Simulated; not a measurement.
# TaBrBi2C4, PBE with spin-orbit coupling: a self-consistent calculation at fixed positions

Program: an electronic-structure code (development build), plane waves with its own PAW datasets. The cell is a known structure type with other elements put in, at an estimated volume. It was generated, and needn't be a real material.

## Input

Lengths are in Å, energies in eV and positions fractional. Keys for the starting density, mixing and convergence are left out.

```yaml
crystal:
  lattice:
    - [3.814949, 0.0, 0.0]
    - [0.0, 3.814949, 0.0]
    - [0.0, 0.0, 9.008434]
  atoms:
    - { symbol: Ta, position: [0.0, 0.0, 0.0] }
    - { symbol: Br, position: [0.0, 0.0, 0.5] }
    - { symbol: Bi, position: [0.5, 0.5, 0.7277] }
    - { symbol: Bi, position: [0.5, 0.5, 0.2723] }
    - { symbol: C, position: [0.5, 0.0, 0.85] }
    - { symbol: C, position: [0.0, 0.5, 0.85] }
    - { symbol: C, position: [0.5, 0.0, 0.15] }
    - { symbol: C, position: [0.0, 0.5, 0.15] }
kpoints:
  mp_grid: { grid: [5, 5, 2], shift: [0.5, 0.5, 0.5] }
magnetization:
  noncollinear: true
  spin_orbit: true
scf:
  occupations: { method: fermi_dirac, width: 0.0207 }
hamiltonian:
  pseudopotentials: { kind: paw_fr }
  xc: pbe
basis:
  ecutwfc: 420
```

## Result

- Free energy: -38606.6782 eV per cell, -4825.8348 eV per atom (its zero depends on the PAW datasets)
- Energy extrapolated to zero smearing: -38606.6761 eV per cell
- Valence electrons: 66
- k-points at the start of the run: 6
- Spin: spinor wavefunctions, with every site's spin moment under 0.01 μB

Electrons near each atom are the smooth valence density's integral over a sphere (radii in Å: Ta 1.40, Br 1.40, Bi 1.40, C 1.06). The spheres may overlap, only waves up to 11 Å⁻¹ are summed, and the values aren't ionic charges.

| Atom | Electrons |
|---|---|
| Ta 1 | 11.19 |
| Br 2 | 6.07 |
| Bi 3 | 13.12 |
| Bi 4 | 13.12 |
| C 5 | 3.69 |
| C 6 | 3.69 |
| C 7 | 3.69 |
| C 8 | 3.69 |

Long-wave Fourier components of the smooth valence density, as its integral over the cell times exp(-iG·r), in electrons:

| h k l | d, Å | Re | Im |
|---|---|---|---|
| 0 0 1 | 9.008 | 10.5 | 0.00 |
| 0 0 2 | 4.504 | -10.8 | 0.00 |
| 0 1 0 | 3.815 | -7.15 | 0.00 |
| 1 0 0 | 3.815 | -7.15 | 0.00 |
| 0 1 1 | 3.513 | 6.53 | 0.00 |
| 0 1 -1 | 3.513 | 6.53 | 0.00 |
| 1 0 1 | 3.513 | 6.53 | 0.00 |
| 1 0 -1 | 3.513 | 6.53 | 0.00 |
| 0 0 3 | 3.003 | 1.14 | 0.00 |
| 0 1 2 | 2.911 | 23.6 | 0.00 |
| 0 1 -2 | 2.911 | 23.6 | 0.00 |
| 1 0 2 | 2.911 | 23.6 | 0.00 |
| 1 0 -2 | 2.911 | 23.6 | 0.00 |
| 1 1 0 | 2.698 | 13.6 | 0.00 |

This state isn't known to be the ground state.
